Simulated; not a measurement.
# BaGaHSn, a composed functional: a self-consistent calculation at fixed positions

Program: an electronic-structure code (development build), plane waves with its own PAW datasets. The cell is disordered. It was generated, and needn't be a real material.

## Input

Lengths are in Å, energies in eV and positions fractional. Keys for the starting density, mixing and convergence are left out.

```yaml
crystal:
  lattice:
    - [4.684309, -0.044356, 0.754956]
    - [0.963354, 5.017047, -0.495192]
    - [-0.62508, 0.108898, 4.401546]
  atoms:
    - { symbol: Ba, position: [0.618747, 0.586149, 0.64606] }
    - { symbol: Ga, position: [0.045146, 0.017929, 0.58176] }
    - { symbol: H, position: [0.073306, 0.631479, 0.012232] }
    - { symbol: Sn, position: [0.296649, 0.220771, 0.104285] }
kpoints:
  mp_grid: { grid: [4, 4, 4], shift: [0.0, 0.5, 0.0] }
magnetization:
  spin_polarized: false
scf:
  occupations: { method: fermi_dirac }
  lower_state_search: "off"
hamiltonian:
  pseudopotentials: { kind: paw }
  xc: { exchange: { rpw86: 0.73, rpbe: 0.27 }, correlation: pbe }
basis:
  ecutwfc: 420
```

## Result

- Free energy: -15878.2409 eV per cell, -3969.5602 eV per atom (its zero depends on the PAW datasets)
- Energy extrapolated to zero smearing: -15878.1981 eV per cell
- Valence electrons: 38
- k-points at the start of the run: 32
- Spin: not polarised

Electrons near each atom are the smooth valence density's integral over a sphere (radii in Å: Ba 1.40, Ga 1.40, H 0.66, Sn 1.40). The spheres may overlap, only waves up to 11 Å⁻¹ are summed, and the values aren't ionic charges.

| Atom | Electrons |
|---|---|
| Ba 1 | 7.40 |
| Ga 2 | 11.88 |
| H 3 | 0.57 |
| Sn 4 | 12.23 |

Long-wave Fourier components of the smooth valence density, as its integral over the cell times exp(-iG·r), in electrons:

| h k l | d, Å | Re | Im |
|---|---|---|---|
| 0 1 0 | 5.039 | 7.06 | -8.39 |
| 1 0 0 | 4.680 | 3.76 | -9.79 |
| 0 0 1 | 4.423 | -3.59 | 3.38 |
| 1 1 0 | 3.748 | 0.91 | -6.48 |
| 0 1 -1 | 3.507 | 1.38 | -7.88 |
| 1 0 1 | 3.272 | -13.4 | -2.65 |
| 1 -1 0 | 3.180 | 19.9 | -6.64 |
| 0 1 1 | 3.167 | -11.5 | -5.27 |
| 1 0 -1 | 3.160 | -1.72 | -9.70 |
| 1 1 -1 | 2.930 | -18.9 | -3.27 |
| 1 1 1 | 2.794 | -9.12 | 15.1 |
| 1 -1 1 | 2.697 | -5.34 | 0.93 |
| 0 2 0 | 2.520 | 2.57 | -6.98 |
| 1 -1 -1 | 2.480 | -3.27 | -3.25 |

This state isn't known to be the ground state.
